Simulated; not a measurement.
# K2BF6, r2SCAN: a self-consistent calculation at fixed positions

Program: an electronic-structure code (development build), plane waves with its own PAW datasets. The cell is a known structure type with other elements put in, at an estimated volume. It was generated, and needn't be a real material.

## Input

Lengths are in Å, energies in eV and positions fractional. Keys for the starting density, mixing and convergence are left out.

```yaml
crystal:
  lattice:
    - [0.0, 4.008375, 4.008375]
    - [4.008375, 0.0, 4.008375]
    - [4.008375, 4.008375, 0.0]
  atoms:
    - { symbol: K, position: [0.25, 0.25, 0.25] }
    - { symbol: K, position: [0.75, 0.75, 0.75] }
    - { symbol: B, position: [0.0, 0.0, 0.0] }
    - { symbol: F, position: [0.794, 0.206, 0.206] }
    - { symbol: F, position: [0.206, 0.794, 0.206] }
    - { symbol: F, position: [0.206, 0.794, 0.794] }
    - { symbol: F, position: [0.794, 0.206, 0.794] }
    - { symbol: F, position: [0.206, 0.206, 0.794] }
    - { symbol: F, position: [0.794, 0.794, 0.206] }
kpoints:
  mp_grid: { grid: [4, 4, 4], shift: [0.0, 0.0, 0.0] }
magnetization:
  spin_polarized: false
scf:
  occupations: { method: fermi_dirac }
  lower_state_search: "off"
hamiltonian:
  pseudopotentials: { kind: paw }
  xc: r2scan
basis:
  ecutwfc: 500
```

## Result

- Free energy: -8104.7790 eV per cell, -900.5310 eV per atom (its zero depends on the PAW datasets)
- Energy extrapolated to zero smearing: -8104.6492 eV per cell
- Valence electrons: 63
- k-points at the start of the run: 8
- Spin: not polarised

Electrons near each atom are the smooth valence density's integral over a sphere (radii in Å: K 1.40, B 1.15, F 0.96). The spheres may overlap, only waves up to 11 Å⁻¹ are summed, and the values aren't ionic charges.

| Atom | Electrons |
|---|---|
| K 1 | 7.82 |
| K 2 | 7.82 |
| B 3 | 3.61 |
| F 4 | 6.70 |
| F 5 | 6.70 |
| F 6 | 6.70 |
| F 7 | 6.70 |
| F 8 | 6.70 |
| F 9 | 6.70 |

Long-wave Fourier components of the smooth valence density, as its integral over the cell times exp(-iG·r), in electrons:

| h k l | d, Å | Re | Im |
|---|---|---|---|
| 0 0 1 | 4.628 | 12.1 | 0.00 |
| 0 1 0 | 4.628 | 12.1 | 0.00 |
| 1 0 0 | 4.628 | 12.1 | 0.00 |
| 1 1 1 | 4.628 | 12.1 | 0.00 |
| 0 1 1 | 4.008 | 3.16 | 0.00 |
| 1 0 1 | 4.008 | 3.16 | 0.00 |
| 1 1 0 | 4.008 | 3.16 | 0.00 |
| 1 2 1 | 2.834 | 3.01 | 0.00 |
| 2 1 1 | 2.834 | 3.01 | 0.00 |
| 0 1 -1 | 2.834 | 3.01 | 0.00 |
| 1 0 -1 | 2.834 | 3.01 | 0.00 |
| 1 1 2 | 2.834 | 3.01 | 0.00 |
| 1 -1 0 | 2.834 | 3.01 | 0.00 |
| 0 1 2 | 2.417 | -1.22 | 0.00 |

This state isn't known to be the ground state.
